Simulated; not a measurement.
# Se6P2Cd2, r2SCAN: a self-consistent calculation at fixed positions

Program: an electronic-structure code (development build), plane waves with its own PAW datasets. The cell is a known structure type with other elements put in, at an estimated volume. It was generated, and needn't be a real material.

## Input

Lengths are in Å, energies in eV and positions fractional. Keys for the starting density, mixing and convergence are left out.

```yaml
crystal:
  lattice:
    - [6.500367, 0.0, 0.0]
    - [-3.171383, 5.686157, 0.0]
    - [-2.003656, -2.035201, 6.83651]
  atoms:
    - { symbol: Se, position: [0.0761, 0.3345, 0.1901] }
    - { symbol: Se, position: [0.9239, 0.6655, 0.8099] }
    - { symbol: Se, position: [0.2883, 0.2543, 0.7368] }
    - { symbol: Se, position: [0.7117, 0.7457, 0.2632] }
    - { symbol: Se, position: [0.5024, 0.1401, 0.2804] }
    - { symbol: Se, position: [0.4976, 0.8599, 0.7196] }
    - { symbol: P, position: [0.4546, 0.4375, 0.3312] }
    - { symbol: P, position: [0.5454, 0.5625, 0.6688] }
    - { symbol: Cd, position: [0.8822, 0.2511, 0.661] }
    - { symbol: Cd, position: [0.1178, 0.7489, 0.339] }
kpoints:
  mp_grid: { grid: [4, 4, 3], shift: [0.0, 0.5, 0.5] }
magnetization:
  spin_polarized: false
scf:
  occupations: { method: methfessel_paxton, width: 0.0346 }
  lower_state_search: "off"
hamiltonian:
  pseudopotentials: { kind: paw }
  xc: r2scan
basis:
  ecutwfc: 500
```

## Result

- Free energy: -50926.8885 eV per cell, -5092.6889 eV per atom (its zero depends on the PAW datasets)
- Energy extrapolated to zero smearing: -50926.8885 eV per cell
- Valence electrons: 146
- k-points at the start of the run: 24
- Spin: not polarised

Electrons near each atom are the smooth valence density's integral over a sphere (radii in Å: Se 1.40, P 1.39, Cd 1.40). The spheres may overlap, only waves up to 11 Å⁻¹ are summed, and the values aren't ionic charges.

| Atom | Electrons |
|---|---|
| Se 1 | 15.20 |
| Se 2 | 15.20 |
| Se 3 | 15.21 |
| Se 4 | 15.21 |
| Se 5 | 15.19 |
| Se 6 | 15.19 |
| P 7 | 5.35 |
| P 8 | 5.35 |
| Cd 9 | 18.66 |
| Cd 10 | 18.66 |

Long-wave Fourier components of the smooth valence density, as the integral over the cell of the density times exp(-iG·r), in electrons:

| h k l | d, Å | Re | Im |
|---|---|---|---|
| 0 0 1 | 6.837 | -20.4 | 0.00 |
| 1 -1 0 | 5.580 | -8.71 | 0.00 |
| 0 1 0 | 5.450 | -3.91 | 0.00 |
| 1 0 0 | 5.269 | 9.04 | 0.00 |
| 1 0 -1 | 5.216 | 10.5 | 0.00 |
| 0 1 -1 | 5.016 | -16.4 | 0.00 |
| 1 -1 -1 | 4.557 | 20.0 | 0.00 |
| 1 -1 1 | 4.122 | -0.78 | 0.00 |
| 0 1 1 | 3.769 | 4.98 | 0.00 |
| 1 0 1 | 3.579 | -1.48 | 0.00 |
| 1 0 -2 | 3.530 | -2.58 | 0.00 |
| 0 0 2 | 3.418 | -76.8 | 0.00 |
| 0 1 -2 | 3.359 | 32.9 | 0.00 |
| 1 1 -1 | 3.285 | -34.4 | 0.00 |

This state isn't known to be the ground state.
